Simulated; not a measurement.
# Sb2CdAgOLi2, PBEsol: a self-consistent calculation at fixed positions

Program: an electronic-structure code (development build), plane waves with its own PAW datasets. The cell is a stack of two films. It was generated, and needn't be a real material.

## Input

Lengths are in Å, energies in eV and positions fractional. Keys for the starting density, mixing and convergence are left out.

```yaml
crystal:
  lattice:
    - [4.507547, -0.013454, -0.025834]
    - [2.242122, 3.927373, -0.019679]
    - [-0.046832, -0.014154, 8.172612]
  atoms:
    - { symbol: Sb, position: [0.033942, 0.970632, 0.104783] }
    - { symbol: Cd, position: [0.725521, 0.617041, 0.362254] }
    - { symbol: Ag, position: [0.389572, 0.287189, 0.223479] }
    - { symbol: O, position: [0.285186, 0.280325, 0.598545] }
    - { symbol: Sb, position: [0.639166, 0.625959, 0.706904] }
    - { symbol: Li, position: [0.940601, 0.968963, 0.806829] }
    - { symbol: Li, position: [0.307722, 0.2884, 0.917109] }
kpoints:
  mp_grid: { grid: [5, 5, 3], shift: [0.0, 0.0, 0.0] }
magnetization:
  spin_polarized: false
scf:
  occupations: { method: fermi_dirac }
  lower_state_search: "off"
hamiltonian:
  pseudopotentials: { kind: paw }
  xc: pbesol
basis:
  ecutwfc: 420
```

## Result

- Free energy: -29486.9865 eV per cell, -4212.4266 eV per atom (its zero depends on the PAW datasets)
- Energy extrapolated to zero smearing: -29486.9268 eV per cell
- Valence electrons: 81
- k-points at the start of the run: 38
- Spin: not polarised

Electrons near each atom are the smooth valence density's integral over a sphere (radii in Å: Sb 1.40, Cd 1.40, Ag 1.40, O 0.95, Li 1.40). The spheres may overlap, only waves up to 11 Å⁻¹ are summed, and the values aren't ionic charges.

| Atom | Electrons |
|---|---|
| Sb 1 | 13.16 |
| Cd 2 | 18.65 |
| Ag 3 | 18.15 |
| O 4 | 5.30 |
| Sb 5 | 12.96 |
| Li 6 | 2.93 |
| Li 7 | 2.71 |

Long-wave Fourier components of the smooth valence density, as its integral over the cell times exp(-iG·r), in electrons:

| h k l | d, Å | Re | Im |
|---|---|---|---|
| 0 0 1 | 8.172 | -3.43 | -19.8 |
| 0 0 2 | 4.086 | -22.0 | -7.14 |
| 0 1 0 | 3.934 | -11.3 | -0.98 |
| 1 0 0 | 3.921 | -10.0 | 5.72 |
| 1 1 0 | 3.901 | -9.99 | -6.33 |
| 0 1 -1 | 3.550 | 25.6 | -6.59 |
| 1 0 -1 | 3.547 | 13.5 | -13.1 |
| 0 1 1 | 3.540 | 9.09 | -6.98 |
| 1 1 -1 | 3.537 | 5.60 | 8.89 |
| 1 0 1 | 3.524 | 6.68 | -11.2 |
| 1 1 1 | 3.505 | 24.7 | 15.7 |
| 1 0 -2 | 2.841 | 30.5 | -0.82 |
| 0 1 -2 | 2.839 | 20.2 | 14.4 |
| 1 1 -2 | 2.838 | -3.89 | 8.45 |

This state isn't known to be the ground state.
